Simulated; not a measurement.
# N4Er2, PBE: a self-consistent calculation at fixed positions

Program: an electronic-structure code (development build), plane waves with its own PAW datasets. The cell is a known structure type with other elements put in, at an estimated volume. It was generated, and needn't be a real material.

## Input

Lengths are in Å, energies in eV and positions fractional. Keys for the starting density, mixing and convergence are left out.

```yaml
crystal:
  lattice:
    - [0.0, 3.370018, 3.370018]
    - [3.370018, 0.0, 3.370018]
    - [3.370018, 3.370018, 0.0]
  atoms:
    - { symbol: "N", position: [0.625, 0.625, 0.625] }
    - { symbol: "N", position: [0.125, 0.625, 0.625] }
    - { symbol: "N", position: [0.625, 0.625, 0.125] }
    - { symbol: "N", position: [0.625, 0.125, 0.625] }
    - { symbol: Er, position: [0.0, 0.0, 0.0] }
    - { symbol: Er, position: [0.25, 0.25, 0.25] }
kpoints:
  mp_grid: { grid: [5, 5, 5], shift: [0.0, 0.0, 0.0] }
magnetization:
  spin_polarized: false
scf:
  occupations: { method: methfessel_paxton, width: 0.0214 }
  lower_state_search: "off"
hamiltonian:
  pseudopotentials: { kind: paw }
  xc: pbe
basis:
  ecutwfc: 420
```

## Result

- Free energy: -25700.5032 eV per cell, -4283.4172 eV per atom (its zero depends on the PAW datasets)
- Energy extrapolated to zero smearing: -25700.5023 eV per cell
- Valence electrons: 64
- k-points at the start of the run: 10
- Spin: not polarised

Electrons near each atom are the smooth valence density's integral over a sphere (radii in Å: N 1.02, Er 1.40). The spheres may overlap, only waves up to 11 Å⁻¹ are summed, and the values aren't ionic charges.

| Atom | Electrons |
|---|---|
| N 1 | 4.36 |
| N 2 | 4.36 |
| N 3 | 4.36 |
| N 4 | 4.36 |
| Er 5 | 20.07 |
| Er 6 | 20.07 |

Long-wave Fourier components of the smooth valence density, as its integral over the cell times exp(-iG·r), in electrons:

| h k l | d, Å | Re | Im |
|---|---|---|---|
| 0 1 0 | 3.891 | 11.2 | -11.2 |
| 1 0 0 | 3.891 | 11.2 | -11.2 |
| 1 1 1 | 3.891 | 11.2 | 11.2 |
| 0 0 1 | 3.891 | 11.2 | -11.2 |
| 0 1 -1 | 2.383 | 24.3 | 0.00 |
| 1 0 -1 | 2.383 | 24.3 | 0.00 |
| 1 2 1 | 2.383 | 24.3 | 0.00 |
| 1 -1 0 | 2.383 | 24.3 | 0.00 |
| 2 1 1 | 2.383 | 24.3 | 0.00 |
| 1 1 2 | 2.383 | 24.3 | 0.00 |
| 0 2 1 | 2.032 | 13.4 | 13.4 |
| 1 2 0 | 2.032 | 13.4 | 13.4 |
| 1 -1 1 | 2.032 | 13.4 | -13.4 |
| 1 -1 -1 | 2.032 | 13.4 | 13.4 |

This state isn't known to be the ground state.
